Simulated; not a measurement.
# Sr3V2O8, r2SCAN: a self-consistent calculation at fixed positions

Program: an electronic-structure code (development build), plane waves with its own PAW datasets. The cell is strained, with displaced atoms. It was generated, and needn't be a real material.

## Input

Lengths are in Å, energies in eV and positions fractional. Keys for the starting density, mixing and convergence are left out.

```yaml
crystal:
  lattice:
    - [2.85396649, 1.73517213, 6.86423408]
    - [-2.75237247, 1.77408044, 6.81219014]
    - [0.08449263, -3.18038167, 6.75855741]
  atoms:
    - { symbol: Sr, position: [0.99912077, 0.00207161, 0.99792358] }
    - { symbol: Sr, position: [0.80060252, 0.797499, 0.7954527] }
    - { symbol: Sr, position: [0.20253662, 0.20098002, 0.20145139] }
    - { symbol: V, position: [0.59427458, 0.59587744, 0.59440008] }
    - { symbol: V, position: [0.40751714, 0.4063663, 0.40491801] }
    - { symbol: O, position: [0.67310674, 0.67651775, 0.67549885] }
    - { symbol: O, position: [0.32459354, 0.32114004, 0.33249265] }
    - { symbol: O, position: [0.72741592, 0.24542744, 0.72546849] }
    - { symbol: O, position: [0.72816974, 0.72823098, 0.24351028] }
    - { symbol: O, position: [0.24686401, 0.72505198, 0.72703459] }
    - { symbol: O, position: [0.27083541, 0.75247992, 0.27585855] }
    - { symbol: O, position: [0.75285366, 0.27503978, 0.27227167] }
    - { symbol: O, position: [0.26990514, 0.27108344, 0.7579838] }
kpoints:
  mp_grid: { grid: [4, 4, 4], shift: [0.0, 0.5, 0.0] }
magnetization:
  spin_polarized: false
scf:
  occupations: { method: fermi_dirac }
  lower_state_search: "off"
hamiltonian:
  pseudopotentials: { kind: paw }
  xc: r2scan
basis:
  ecutwfc: 500
```

## Result

- Free energy: -21067.3749 eV per cell, -1620.5673 eV per atom (its zero depends on the PAW datasets)
- Energy extrapolated to zero smearing: -21067.3749 eV per cell
- Valence electrons: 104
- k-points at the start of the run: 32
- Spin: not polarised

Electrons near each atom are the smooth valence density's integral over a sphere (radii in Å: Sr 1.40, V 1.40, O 0.95). The spheres may overlap, only waves up to 11 Å⁻¹ are summed, and the values aren't ionic charges.

| Atom | Electrons |
|---|---|
| Sr 1 | 7.96 |
| Sr 2 | 7.98 |
| Sr 3 | 7.98 |
| V 4 | 15.55 |
| V 5 | 15.67 |
| O 6 | 5.79 |
| O 7 | 5.79 |
| O 8 | 5.78 |
| O 9 | 5.79 |
| O 10 | 5.79 |
| O 11 | 5.80 |
| O 12 | 5.81 |
| O 13 | 5.78 |

Long-wave Fourier components of the smooth valence density, as its integral over the cell times exp(-iG·r), in electrons:

| h k l | d, Å | Re | Im |
|---|---|---|---|
| 1 1 1 | 6.808 | 0.72 | -0.24 |
| 0 1 0 | 4.768 | -13.9 | 0.00 |
| 0 0 1 | 4.760 | -14.3 | 0.23 |
| 1 0 0 | 4.748 | -14.0 | 0.03 |
| 1 1 0 | 4.499 | 7.93 | -0.13 |
| 1 0 1 | 4.421 | 8.28 | 0.24 |
| 0 1 1 | 4.323 | 7.84 | -0.10 |
| 2 1 1 | 3.572 | -15.4 | 0.09 |
| 1 2 1 | 3.536 | -15.1 | 0.30 |
| 1 1 2 | 3.492 | -15.3 | 0.29 |
| 2 2 2 | 3.404 | -22.7 | 0.00 |
| 2 2 1 | 3.197 | 21.2 | -0.46 |
| 2 1 2 | 3.139 | 21.4 | 0.11 |
| 1 2 2 | 3.075 | 20.7 | 0.12 |

This state isn't known to be the ground state.
